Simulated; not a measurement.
# K2ScF6Na, PBE: a self-consistent calculation at fixed positions

Program: an electronic-structure code (development build), plane waves with its own PAW datasets. The cell is disordered. It was generated, and needn't be a real material.

## Input

Lengths are in Å, energies in eV and positions fractional. Keys for the starting density, mixing and convergence are left out.

```yaml
crystal:
  lattice:
    - [5.735979, -0.861965, 0.173705]
    - [-0.373244, 5.008187, -0.914383]
    - [0.734347, 0.945133, 5.480981]
  atoms:
    - { symbol: K, position: [0.940648, 0.109999, 0.400138] }
    - { symbol: K, position: [0.383232, 0.750409, 0.301539] }
    - { symbol: Sc, position: [0.011855, 0.578525, 0.803864] }
    - { symbol: F, position: [0.748728, 0.379219, 0.137824] }
    - { symbol: F, position: [0.441689, 0.721781, 0.813795] }
    - { symbol: F, position: [0.893611, 0.987763, 0.889647] }
    - { symbol: F, position: [0.526417, 0.076536, 0.622822] }
    - { symbol: F, position: [0.632703, 0.488973, 0.628104] }
    - { symbol: F, position: [0.231606, 0.998441, 0.659056] }
    - { symbol: Na, position: [0.372452, 0.253115, 0.965171] }
kpoints:
  mp_grid: { grid: [3, 4, 3], shift: [0.5, 0.5, 0.5] }
magnetization:
  spin_polarized: false
scf:
  occupations: { method: fermi_dirac }
  lower_state_search: "off"
hamiltonian:
  pseudopotentials: { kind: paw }
  xc: pbe
basis:
  ecutwfc: 420
```

## Result

- Free energy: -11548.2547 eV per cell, -1154.8255 eV per atom (its zero depends on the PAW datasets)
- Energy extrapolated to zero smearing: -11548.1588 eV per cell
- Valence electrons: 80
- k-points at the start of the run: 18
- Spin: not polarised

Electrons near each atom are the smooth valence density's integral over a sphere (radii in Å: K 1.40, Sc 1.40, F 0.96, Na 1.40). The spheres may overlap, only waves up to 11 Å⁻¹ are summed, and the values aren't ionic charges.

| Atom | Electrons |
|---|---|
| K 1 | 7.90 |
| K 2 | 7.87 |
| Sc 3 | 9.20 |
| F 4 | 6.65 |
| F 5 | 6.63 |
| F 6 | 6.64 |
| F 7 | 6.69 |
| F 8 | 6.63 |
| F 9 | 6.72 |
| Na 10 | 8.33 |

Long-wave Fourier components of the smooth valence density, as its integral over the cell times exp(-iG·r), in electrons:

| h k l | d, Å | Re | Im |
|---|---|---|---|
| 1 0 0 | 5.606 | -6.74 | -0.41 |
| 0 0 1 | 5.559 | 1.57 | 19.3 |
| 0 1 0 | 4.975 | 4.19 | -2.16 |
| 1 0 1 | 4.239 | 7.28 | -2.15 |
| 1 -1 0 | 4.217 | -4.52 | -5.96 |
| 0 1 1 | 3.728 | -12.6 | -0.39 |
| 1 0 -1 | 3.709 | -1.96 | 1.66 |
| 0 1 -1 | 3.688 | -2.39 | -4.39 |
| 1 -1 1 | 3.517 | 13.2 | 0.47 |
| 1 1 0 | 3.367 | 10.3 | -8.82 |
| 1 -1 -1 | 3.222 | -5.24 | -2.68 |
| 1 1 1 | 2.998 | -9.38 | 0.64 |
| 2 0 0 | 2.803 | 8.76 | 13.9 |
| 0 0 2 | 2.780 | -6.58 | 2.31 |

This state isn't known to be the ground state.
